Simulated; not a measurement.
# O4In2Ag2, a composed functional: a self-consistent calculation at fixed positions

Program: an electronic-structure code (development build), plane waves with its own PAW datasets. The cell is strained, with displaced atoms. It was generated, and needn't be a real material.

## Input

Lengths are in Å, energies in eV and positions fractional. Keys for the starting density, mixing and convergence are left out.

```yaml
crystal:
  lattice:
    - [1.686501, 2.961882, -0.023331]
    - [-1.637443, 2.933559, -0.038459]
    - [0.057276, -0.135059, 13.401062]
  atoms:
    - { symbol: O, position: [0.333987, 0.331087, 0.084515] }
    - { symbol: O, position: [0.647438, 0.67131, 0.579407] }
    - { symbol: O, position: [0.306334, 0.327875, 0.418563] }
    - { symbol: O, position: [0.665152, 0.67693, 0.918613] }
    - { symbol: In, position: [0.985303, 0.011364, 0.995745] }
    - { symbol: In, position: [0.002405, 0.972798, 0.497516] }
    - { symbol: Ag, position: [0.363095, 0.331191, 0.245493] }
    - { symbol: Ag, position: [0.673345, 0.671142, 0.744427] }
kpoints:
  mp_grid: { grid: [4, 4, 1], shift: [0, 0, 0] }
magnetization:
  spin_polarized: false
scf:
  occupations: { method: fermi_dirac }
hamiltonian:
  pseudopotentials: { kind: paw }
  xc:
    exchange: pbe
    correlation: pbe
    exx: { coeff: 0.402, omega: 0.242 }
basis:
  ecutwfc: 420
```

## Result

The hybrid ran on the mesh above. Its free energy and density were then corrected to a 6×6×2 mesh, by adding the change that a PBE run showed between the two meshes.

- Free energy: -28665.8510 eV per cell, -3583.2314 eV per atom (its zero depends on the PAW datasets)
- Valence electrons: 88
- k-points at the start of the run: 10
- Spin: not polarised

Electrons near each atom are the smooth valence density's integral over a sphere (radii in Å: O 0.95, In 1.40, Ag 1.40). The spheres may overlap, only waves up to 11 Å⁻¹ are summed, and the values aren't ionic charges.

| Atom | Electrons |
|---|---|
| O 1 | 5.66 |
| O 2 | 5.67 |
| O 3 | 5.68 |
| O 4 | 5.68 |
| In 5 | 11.41 |
| In 6 | 11.47 |
| Ag 7 | 17.92 |
| Ag 8 | 17.89 |

Long-wave Fourier components of the smooth valence density, as the integral over the cell of the density times exp(-iG·r), in electrons:

| h k l | d, Å | Re | Im |
|---|---|---|---|
| 0 0 1 | 13.399 | -0.23 | -0.06 |
| 0 0 2 | 6.699 | 0.00 | -1.30 |
| 0 0 3 | 4.466 | -0.23 | 0.33 |
| 0 0 4 | 3.350 | 34.3 | 4.90 |
| 1 1 0 | 2.947 | -6.25 | 2.06 |
| 1 0 0 | 2.916 | -7.98 | 1.52 |
| 1 1 -1 | 2.891 | -28.8 | 2.46 |
| 0 1 0 | 2.874 | -5.77 | 0.89 |
| 1 1 1 | 2.866 | 29.3 | -1.66 |
| 1 0 -1 | 2.851 | 27.3 | -1.21 |
| 1 0 1 | 2.848 | -27.8 | 2.56 |
| 0 1 -1 | 2.821 | 28.9 | -2.64 |
| 0 1 1 | 2.800 | -28.3 | -1.86 |
| 1 1 -2 | 2.718 | 19.4 | -0.84 |

This state isn't known to be the ground state.
